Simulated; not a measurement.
# Co2La2Ge2, r2SCANh: a self-consistent calculation at fixed positions

Program: an electronic-structure code (development build), plane waves with its own PAW datasets. The cell matches entry 1528194 of the Crystallography Open Database, at 0.971 times its volume per atom.

## Input

Lengths are in Å, energies in eV and positions fractional. Keys for the starting density, mixing and convergence are left out.

```yaml
crystal:
  lattice:
    - [4.15341795, 0.0, 0.0]
    - [0.0, 4.15341795, 0.0]
    - [0.0, 0.0, 6.95999555]
  atoms:
    - { symbol: Co, position: [0.0, 0.0, 0.0], spin: 3.0 }
    - { symbol: Co, position: [0.5, 0.5, 0.0], spin: -3.0 }
    - { symbol: La, position: [0.0, 0.5, 0.33] }
    - { symbol: La, position: [0.5, 0.0, 0.67] }
    - { symbol: Ge, position: [0.0, 0.5, 0.83] }
    - { symbol: Ge, position: [0.5, 0.0, 0.17] }
kpoints:
  mp_grid: { grid: [4, 4, 3], shift: [0, 0, 0] }
magnetization:
  spin_polarized: true
scf:
  occupations: { method: fermi_dirac }
hamiltonian:
  pseudopotentials: { kind: paw }
  xc: r2scanh
basis:
  ecutwfc: 500
```

## Result

- Free energy: -31398.4548 eV per cell, -5233.0758 eV per atom (its zero depends on the PAW datasets)
- Energy extrapolated to zero smearing: -31398.4193 eV per cell
- Valence electrons: 84
- k-points at the start of the run: 12
- Spin: collinear
- Total spin moment of the cell: about 0.0 μB

Electrons near each atom are the smooth valence density's integral over a sphere (radii in Å: Co 1.39, La 1.40, Ge 1.40). The spheres may overlap, only waves up to 11 Å⁻¹ are summed, and the values aren't ionic charges. The spin moments are the program's own, from other spheres that don't overlap.

| Atom | Electrons | Spin moment, μB |
|---|---|---|
| Co 1 | 16.82 | 1.69 |
| Co 2 | 16.82 | -1.69 |
| La 3 | 8.37 | 0.00 |
| La 4 | 8.37 | 0.00 |
| Ge 5 | 13.35 | 0.00 |
| Ge 6 | 13.35 | 0.00 |

Long-wave Fourier components of the smooth valence density, as its integral over the cell times exp(-iG·r), in electrons:

| h k l | d, Å | Re | Im |
|---|---|---|---|
| 0 0 1 | 6.960 | 35.9 | 0.00 |
| 0 1 1 | 3.567 | 0.00 | -9.61 |
| 0 1 -1 | 3.567 | 0.00 | 9.61 |
| 1 0 1 | 3.567 | 0.00 | 9.61 |
| 1 0 -1 | 3.567 | 0.00 | -9.61 |
| 0 0 2 | 3.480 | 9.95 | 0.00 |
| 1 1 0 | 2.937 | -1.81 | 0.00 |
| 1 -1 0 | 2.937 | -1.81 | 0.00 |
| 1 1 1 | 2.706 | 18.2 | 0.00 |
| 1 1 -1 | 2.706 | 18.2 | 0.00 |
| 1 -1 1 | 2.706 | 18.2 | 0.00 |
| 1 -1 -1 | 2.706 | 18.2 | 0.00 |
| 0 1 2 | 2.667 | 0.00 | -20.5 |
| 0 1 -2 | 2.667 | 0.00 | 20.5 |

This state isn't known to be the ground state.
